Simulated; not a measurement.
# As2Mn2Yb, PBE: a self-consistent calculation at fixed positions

Program: an electronic-structure code (development build), plane waves with its own PAW datasets. The cell is strained, with displaced atoms. It was generated, and needn't be a real material.

## Input

Lengths are in Å, energies in eV and positions fractional. Keys for the starting density, mixing and convergence are left out.

```yaml
crystal:
  lattice:
    - [2.123806, 3.699495, -0.006866]
    - [-2.113951, 3.693805, -0.00752]
    - [0.001079, -0.013687, 7.018992]
  atoms:
    - { symbol: As, position: [0.346111, 0.33413, 0.20942] }
    - { symbol: As, position: [0.613491, 0.728274, 0.747319] }
    - { symbol: Mn, position: [0.282231, 0.453462, 0.638108] }
    - { symbol: Mn, position: [0.647111, 0.664092, 0.367609] }
    - { symbol: Yb, position: [0.01741, 0.999869, 0.986842] }
kpoints:
  mp_grid: { grid: [5, 5, 3], shift: [0.5, 0.0, 0.0] }
magnetization:
  spin_polarized: true
scf:
  occupations: { method: gaussian, width: 0.0297 }
hamiltonian:
  pseudopotentials: { kind: paw }
  xc: pbe
basis:
  ecutwfc: 420
```

## Result

- Free energy: -31306.9652 eV per cell, -6261.3930 eV per atom (its zero depends on the PAW datasets)
- Energy extrapolated to zero smearing: -31306.9650 eV per cell
- Valence electrons: 84
- k-points at the start of the run: 38
- Spin: collinear
- Total spin moment of the cell: about 0.0 μB

Electrons near each atom are the smooth valence density's integral over a sphere (radii in Å: As 1.40, Mn 1.40, Yb 1.40). The spheres may overlap, only waves up to 11 Å⁻¹ are summed, and the values aren't ionic charges. The spin moments are the program's own, from other spheres that don't overlap.

| Atom | Electrons | Spin moment, μB |
|---|---|---|
| As 1 | 14.16 | 0.00 |
| As 2 | 14.30 | -0.01 |
| Mn 3 | 14.10 | -3.70 |
| Mn 4 | 13.98 | 3.91 |
| Yb 5 | 22.07 | -0.07 |

Long-wave Fourier components of the smooth valence density, as its integral over the cell times exp(-iG·r), in electrons:

| h k l | d, Å | Re | Im |
|---|---|---|---|
| 0 0 1 | 7.019 | 6.93 | 2.58 |
| 1 1 0 | 3.697 | 1.83 | -0.42 |
| 1 0 0 | 3.681 | -6.16 | -6.04 |
| 0 1 0 | 3.672 | -5.95 | 8.03 |
| 0 0 2 | 3.510 | -6.03 | -2.76 |
| 1 1 -1 | 3.276 | 16.6 | -1.73 |
| 1 1 1 | 3.265 | 22.1 | 2.78 |
| 1 0 -1 | 3.262 | 22.2 | -5.56 |
| 1 0 1 | 3.258 | 20.7 | -0.83 |
| 0 1 -1 | 3.257 | 36.5 | -8.07 |
| 0 1 1 | 3.251 | 16.0 | -5.35 |
| 1 1 -2 | 2.550 | 1.53 | -3.68 |
| 1 0 -2 | 2.542 | 45.8 | -1.58 |
| 1 1 2 | 2.540 | 44.6 | -0.08 |

This state isn't known to be the ground state.
